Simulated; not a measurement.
# HoPt2, PBE: a self-consistent calculation at fixed positions

Program: an electronic-structure code (development build), plane waves with its own PAW datasets. The cell is a known structure type with other elements put in, then strained and with its atoms displaced. It was generated, and needn't be a real material.

## Input

Lengths are in Å, energies in eV and positions fractional. Keys for the starting density, mixing and convergence are left out.

```yaml
crystal:
  lattice:
    - [2.250418, 3.9555, 0.022144]
    - [-2.315846, 3.993275, -0.016493]
    - [0.026792, 0.002262, 3.17864]
  atoms:
    - { symbol: Ho, position: [0.933925, 0.013885, 0.964486] }
    - { symbol: Pt, position: [0.334572, 0.319158, 0.427181] }
    - { symbol: Pt, position: [0.63838, 0.68212, 0.408575] }
kpoints:
  mp_grid: { grid: [5, 5, 6], shift: [0.5, 0.5, 0.5] }
magnetization:
  spin_polarized: false
scf:
  occupations: { method: fermi_dirac }
  lower_state_search: "off"
hamiltonian:
  pseudopotentials: { kind: paw }
  xc: pbe
basis:
  ecutwfc: 420
```

## Result

- Free energy: -36365.1465 eV per cell, -12121.7155 eV per atom (its zero depends on the PAW datasets)
- Energy extrapolated to zero smearing: -36364.7957 eV per cell
- Valence electrons: 57
- k-points at the start of the run: 75
- Spin: not polarised

Electrons near each atom are the smooth valence density's integral over a sphere (radii in Å: Ho 1.40, Pt 1.40). The spheres may overlap, only waves up to 11 Å⁻¹ are summed, and the values aren't ionic charges.

| Atom | Electrons |
|---|---|
| Ho 1 | 19.06 |
| Pt 2 | 17.06 |
| Pt 3 | 17.05 |

Long-wave Fourier components of the smooth valence density, as its integral over the cell times exp(-iG·r), in electrons:

| h k l | d, Å | Re | Im |
|---|---|---|---|
| 0 1 0 | 3.987 | 4.70 | -1.35 |
| 1 1 0 | 3.974 | 1.71 | 4.07 |
| 1 0 0 | 3.931 | -0.86 | 5.11 |
| 0 0 1 | 3.178 | -5.98 | -8.11 |
| 0 1 -1 | 2.502 | 16.8 | -6.80 |
| 1 0 1 | 2.490 | 18.5 | 13.2 |
| 1 1 1 | 2.484 | 16.5 | 10.6 |
| 1 1 -1 | 2.480 | 20.4 | -2.85 |
| 0 1 1 | 2.469 | 18.7 | 5.58 |
| 1 0 -1 | 2.453 | 19.7 | -1.63 |
| 1 2 0 | 2.308 | 26.6 | 3.83 |
| 1 -1 0 | 2.283 | 24.9 | 6.56 |
| 2 1 0 | 2.275 | 23.3 | 9.82 |
| 0 2 0 | 1.994 | 0.90 | -1.56 |

This state isn't known to be the ground state.
